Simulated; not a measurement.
# La2Si6Ir2, PBE: a self-consistent calculation at fixed positions

Program: an electronic-structure code (development build), plane waves with its own PAW datasets. The cell matches entry 1534501 of the Crystallography Open Database, at 1.040 times its volume per atom.

## Input

Lengths are in Å, energies in eV and positions fractional. Keys for the starting density, mixing and convergence are left out.

```yaml
crystal:
  lattice:
    - [0.0, 4.33491625, 0.0]
    - [2.16745813, -2.16745813, 4.98039116]
    - [-4.33491625, 0.0, 9.96078232]
  atoms:
    - { symbol: La, position: [0.0, 0.0, 0.0] }
    - { symbol: La, position: [0.5, 0.0, 0.5] }
    - { symbol: Si, position: [0.13075, 0.2615, 0.63075] }
    - { symbol: Si, position: [0.63075, 0.2615, 0.13075] }
    - { symbol: Si, position: [0.38075, 0.7615, 0.88075] }
    - { symbol: Si, position: [0.88075, 0.7615, 0.38075] }
    - { symbol: Ir, position: [0.32765, 0.6553, 0.32765] }
    - { symbol: Ir, position: [0.82765, 0.6553, 0.82765] }
    - { symbol: Si, position: [0.2056, 0.4112, 0.2056] }
    - { symbol: Si, position: [0.7056, 0.4112, 0.7056] }
kpoints:
  mp_grid: { grid: [5, 5, 3], shift: [0.0, 0.0, 0.5] }
magnetization:
  spin_polarized: true
scf:
  occupations: { method: fermi_dirac, width: 0.0286 }
hamiltonian:
  pseudopotentials: { kind: paw }
  xc: pbe
basis:
  ecutwfc: 420
```

## Result

- Free energy: -40194.1194 eV per cell, -4019.4119 eV per atom (its zero depends on the PAW datasets)
- Energy extrapolated to zero smearing: -40194.1117 eV per cell
- Valence electrons: 80
- k-points at the start of the run: 24
- Spin: collinear, with every site's spin moment under 0.01 μB

Electrons near each atom are the smooth valence density's integral over a sphere (radii in Å: La 1.40, Si 1.40, Ir 1.40). The spheres may overlap, only waves up to 11 Å⁻¹ are summed, and the values aren't ionic charges.

| Atom | Electrons |
|---|---|
| La 1 | 8.23 |
| La 2 | 8.23 |
| Si 3 | 3.54 |
| Si 4 | 3.54 |
| Si 5 | 3.55 |
| Si 6 | 3.55 |
| Ir 7 | 16.29 |
| Ir 8 | 16.29 |
| Si 9 | 3.49 |
| Si 10 | 3.49 |

Long-wave Fourier components of the smooth valence density, as its integral over the cell times exp(-iG·r), in electrons:

| h k l | d, Å | Re | Im |
|---|---|---|---|
| 0 1 2 | 4.980 | -3.39 | -19.7 |
| 0 1 0 | 3.975 | -5.44 | 18.6 |
| 0 0 2 | 3.975 | -5.44 | 18.6 |
| 1 0 1 | 3.975 | -5.45 | 18.6 |
| 1 -1 -1 | 3.975 | -5.45 | -18.6 |
| 1 -1 1 | 3.065 | 26.3 | 0.00 |
| 1 0 -1 | 3.065 | 26.3 | 0.00 |
| 0 2 2 | 2.636 | 23.2 | 2.23 |
| 0 1 4 | 2.636 | 23.2 | 2.23 |
| 1 1 3 | 2.636 | 23.2 | 2.22 |
| 1 -2 -3 | 2.636 | 23.2 | -2.22 |
| 1 -2 -1 | 2.611 | 2.77 | 15.0 |
| 1 1 1 | 2.611 | 2.77 | -15.0 |
| 1 0 3 | 2.611 | 2.76 | -15.0 |

This state isn't known to be the ground state.
